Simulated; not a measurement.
# H2Ba3Cl2O5, PBE: a self-consistent calculation at fixed positions

Program: an electronic-structure code (development build), plane waves with its own PAW datasets. The cell is a known structure type with other elements put in, then strained and with its atoms displaced. It was generated, and needn't be a real material.

## Input

Lengths are in Å, energies in eV and positions fractional. Keys for the starting density, mixing and convergence are left out.

```yaml
crystal:
  lattice:
    - [-0.004153, 4.043813, 0.012701]
    - [4.061357, -0.004153, -0.006662]
    - [2.048026, 1.982797, -11.841048]
  atoms:
    - { symbol: H, position: [0.595283, 0.605269, 0.83705] }
    - { symbol: H, position: [0.412418, 0.45457, 0.166961] }
    - { symbol: Ba, position: [0.995646, 0.972578, 0.000197] }
    - { symbol: Ba, position: [0.138346, 0.185272, 0.658904] }
    - { symbol: Ba, position: [0.830193, 0.807493, 0.324208] }
    - { symbol: Cl, position: [0.715256, 0.69312, 0.578554] }
    - { symbol: Cl, position: [0.303968, 0.288518, 0.434482] }
    - { symbol: O, position: [0.474833, 0.460623, 0.981126] }
    - { symbol: O, position: [0.587122, 0.11448, 0.823792] }
    - { symbol: O, position: [0.098359, 0.554136, 0.815332] }
    - { symbol: O, position: [0.406416, 0.912575, 0.176639] }
    - { symbol: O, position: [0.935345, 0.400915, 0.187942] }
kpoints:
  mp_grid: { grid: [5, 5, 2], shift: [0.0, 0.5, 0.0] }
magnetization:
  spin_polarized: false
scf:
  occupations: { method: gaussian, width: 0.0172 }
  lower_state_search: "off"
hamiltonian:
  pseudopotentials: { kind: paw }
  xc: pbe
basis:
  ecutwfc: 420
```

## Result

- Free energy: -22874.7467 eV per cell, -1906.2289 eV per atom (its zero depends on the PAW datasets)
- Energy extrapolated to zero smearing: -22874.7455 eV per cell
- Valence electrons: 76
- k-points at the start of the run: 26
- Spin: not polarised

Electrons near each atom are the smooth valence density's integral over a sphere (radii in Å: H 0.66, Ba 1.40, Cl 1.28, O 0.95). The spheres may overlap, only waves up to 11 Å⁻¹ are summed, and the values aren't ionic charges.

| Atom | Electrons |
|---|---|
| H 1 | 0.35 |
| H 2 | 0.35 |
| Ba 3 | 7.35 |
| Ba 4 | 7.48 |
| Ba 5 | 7.45 |
| Cl 6 | 6.33 |
| Cl 7 | 6.34 |
| O 8 | 5.33 |
| O 9 | 5.32 |
| O 10 | 5.33 |
| O 11 | 5.37 |
| O 12 | 5.39 |

Long-wave Fourier components of the smooth valence density, as its integral over the cell times exp(-iG·r), in electrons:

| h k l | d, Å | Re | Im |
|---|---|---|---|
| 0 0 1 | 11.844 | 4.76 | 0.62 |
| 0 0 2 | 5.922 | -2.69 | 0.09 |
| 0 1 1 | 4.005 | 5.66 | -2.06 |
| 0 1 0 | 4.001 | -0.56 | -2.18 |
| 1 0 0 | 3.990 | 2.73 | -1.02 |
| 1 0 1 | 3.982 | 1.34 | -1.45 |
| 0 0 3 | 3.948 | -2.59 | 4.03 |
| 0 1 2 | 3.616 | -1.16 | -2.45 |
| 1 0 -1 | 3.608 | -3.62 | -0.49 |
| 0 1 -1 | 3.607 | -4.41 | 1.33 |
| 1 0 2 | 3.590 | -5.64 | -4.00 |
| 0 1 3 | 3.088 | -2.35 | 0.45 |
| 1 0 -2 | 3.085 | -3.94 | 1.24 |
| 0 1 -2 | 3.078 | -2.70 | 1.20 |

This state isn't known to be the ground state.
